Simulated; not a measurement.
# Li4Be2Si2O8, a composed functional: a self-consistent calculation at fixed positions

Program: an electronic-structure code (development build), plane waves with its own PAW datasets. The cell is disordered. It was generated, and needn't be a real material.

## Input

Lengths are in Å, energies in eV and positions fractional. Keys for the starting density, mixing and convergence are left out.

```yaml
crystal:
  lattice:
    - [5.227902, 0.486016, -0.912005]
    - [0.273375, 5.228977, 0.989701]
    - [-0.28313, -0.241134, 5.629355]
  atoms:
    - { symbol: Li, position: [0.647622, 0.861951, 0.219334] }
    - { symbol: Li, position: [0.891213, 0.441225, 0.194974] }
    - { symbol: Li, position: [0.815576, 0.436116, 0.711166] }
    - { symbol: Li, position: [0.438686, 0.684287, 0.841283] }
    - { symbol: Be, position: [0.41332, 0.152862, 0.5311] }
    - { symbol: Be, position: [0.737558, 0.008195, 0.838747] }
    - { symbol: Si, position: [0.287252, 0.302939, 0.115988] }
    - { symbol: Si, position: [0.058017, 0.044933, 0.643535] }
    - { symbol: O, position: [0.57482, 0.405533, 0.360105] }
    - { symbol: O, position: [0.26421, 0.489999, 0.555021] }
    - { symbol: O, position: [0.116645, 0.70706, 0.007744] }
    - { symbol: O, position: [0.327419, 0.673275, 0.299981] }
    - { symbol: O, position: [0.611531, 0.235809, 0.024902] }
    - { symbol: O, position: [0.638381, 0.828629, 0.58094] }
    - { symbol: O, position: [0.032154, 0.051249, 0.083682] }
    - { symbol: O, position: [0.994078, 0.71598, 0.511667] }
kpoints:
  mp_grid: { grid: [4, 4, 4], shift: [0.0, 0.0, 0.0] }
magnetization:
  spin_polarized: false
scf:
  occupations: { method: fermi_dirac, width: 0.042 }
  lower_state_search: "off"
hamiltonian:
  pseudopotentials: { kind: paw }
  xc: { exchange: r2scan, correlation: pbesol }
basis:
  ecutwfc: 500
```

## Result

- Free energy: -6834.7074 eV per cell, -427.1692 eV per atom (its zero depends on the PAW datasets)
- Energy extrapolated to zero smearing: -6834.6923 eV per cell
- Valence electrons: 72
- k-points at the start of the run: 36
- Spin: not polarised

Electrons near each atom are the smooth valence density's integral over a sphere (radii in Å: Li 1.40, Be 1.31, Si 1.40, O 0.95). The spheres may overlap, only waves up to 11 Å⁻¹ are summed, and the values aren't ionic charges.

| Atom | Electrons |
|---|---|
| Li 1 | 3.07 |
| Li 2 | 3.05 |
| Li 3 | 3.00 |
| Li 4 | 3.05 |
| Be 5 | 2.28 |
| Be 6 | 2.36 |
| Si 7 | 3.66 |
| Si 8 | 3.22 |
| O 9 | 5.62 |
| O 10 | 5.53 |
| O 11 | 5.52 |
| O 12 | 5.43 |
| O 13 | 5.68 |
| O 14 | 5.62 |
| O 15 | 5.59 |
| O 16 | 5.52 |

Long-wave Fourier components of the smooth valence density, as the integral over the cell of the density times exp(-iG·r), in electrons:

| h k l | d, Å | Re | Im |
|---|---|---|---|
| 0 0 1 | 5.418 | -3.45 | -6.90 |
| 0 1 0 | 5.220 | -6.90 | 7.49 |
| 1 0 0 | 5.139 | -0.86 | -2.57 |
| 1 0 -1 | 4.284 | 7.22 | -2.79 |
| 0 1 1 | 4.127 | 5.96 | -5.76 |
| 1 1 0 | 3.960 | 10.9 | 11.2 |
| 0 1 -1 | 3.475 | 10.3 | -10.5 |
| 1 -1 0 | 3.423 | -1.70 | 0.70 |
| 1 0 1 | 3.345 | 2.51 | 1.79 |
| 1 -1 -1 | 3.335 | -2.74 | -5.00 |
| 1 1 -1 | 3.289 | 7.83 | 5.52 |
| 1 1 1 | 3.112 | 8.85 | -9.20 |
| 0 0 2 | 2.709 | 9.82 | -7.89 |
| 1 0 -2 | 2.680 | 4.39 | 5.39 |

This state isn't known to be the ground state.
